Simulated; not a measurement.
# W2In2Ga2, PBE: a self-consistent calculation at fixed positions

Program: an electronic-structure code (development build), plane waves with its own PAW datasets. The cell is a known structure type with other elements put in, at an estimated volume. It was generated, and needn't be a real material.

## Input

Lengths are in Å, energies in eV and positions fractional. Keys for the starting density, mixing and convergence are left out.

```yaml
crystal:
  lattice:
    - [3.771569, 0.0, 0.0]
    - [1.885785, -8.190759, 0.0]
    - [0.0, 0.0, -3.654238]
  atoms:
    - { symbol: W, position: [0.91002, 0.17996, 0.75] }
    - { symbol: W, position: [0.08998, 0.82004, 0.25] }
    - { symbol: In, position: [0.30058, 0.39884, 0.25] }
    - { symbol: In, position: [0.69942, 0.60116, 0.75] }
    - { symbol: Ga, position: [0.4645, 0.071, 0.25] }
    - { symbol: Ga, position: [0.5355, 0.929, 0.75] }
kpoints:
  mp_grid: { grid: [5, 3, 5], shift: [0.5, 0.5, 0.0] }
magnetization:
  spin_polarized: false
scf:
  occupations: { method: fermi_dirac }
  lower_state_search: "off"
hamiltonian:
  pseudopotentials: { kind: paw }
  xc: pbe
basis:
  ecutwfc: 420
```

## Result

- Free energy: -39527.1380 eV per cell, -6587.8563 eV per atom (its zero depends on the PAW datasets)
- Energy extrapolated to zero smearing: -39527.0969 eV per cell
- Valence electrons: 80
- k-points at the start of the run: 24
- Spin: not polarised

Electrons near each atom are the smooth valence density's integral over a sphere (radii in Å: W 1.40, In 1.40, Ga 1.40). The spheres may overlap, only waves up to 11 Å⁻¹ are summed, and the values aren't ionic charges.

| Atom | Electrons |
|---|---|
| W 1 | 12.13 |
| W 2 | 12.13 |
| In 3 | 11.45 |
| In 4 | 11.45 |
| Ga 5 | 12.85 |
| Ga 6 | 12.85 |

Long-wave Fourier components of the smooth valence density, as its integral over the cell times exp(-iG·r), in electrons:

| h k l | d, Å | Re | Im |
|---|---|---|---|
| 0 1 0 | 8.191 | 13.7 | 0.00 |
| 0 2 0 | 4.095 | 6.42 | 0.00 |
| 1 0 0 | 3.675 | -10.0 | 0.00 |
| 1 1 0 | 3.675 | -10.0 | 0.00 |
| 0 1 1 | 3.337 | -3.30 | 0.00 |
| 0 1 -1 | 3.337 | 3.30 | 0.00 |
| 1 2 0 | 3.103 | -3.74 | 0.00 |
| 1 -1 0 | 3.103 | -3.74 | 0.00 |
| 0 3 0 | 2.730 | -3.98 | 0.00 |
| 0 2 1 | 2.727 | 9.76 | 0.00 |
| 0 2 -1 | 2.727 | -9.76 | 0.00 |
| 1 0 1 | 2.591 | -22.5 | 0.00 |
| 1 0 -1 | 2.591 | 22.5 | 0.00 |
| 1 1 1 | 2.591 | 22.5 | 0.00 |

This state isn't known to be the ground state.
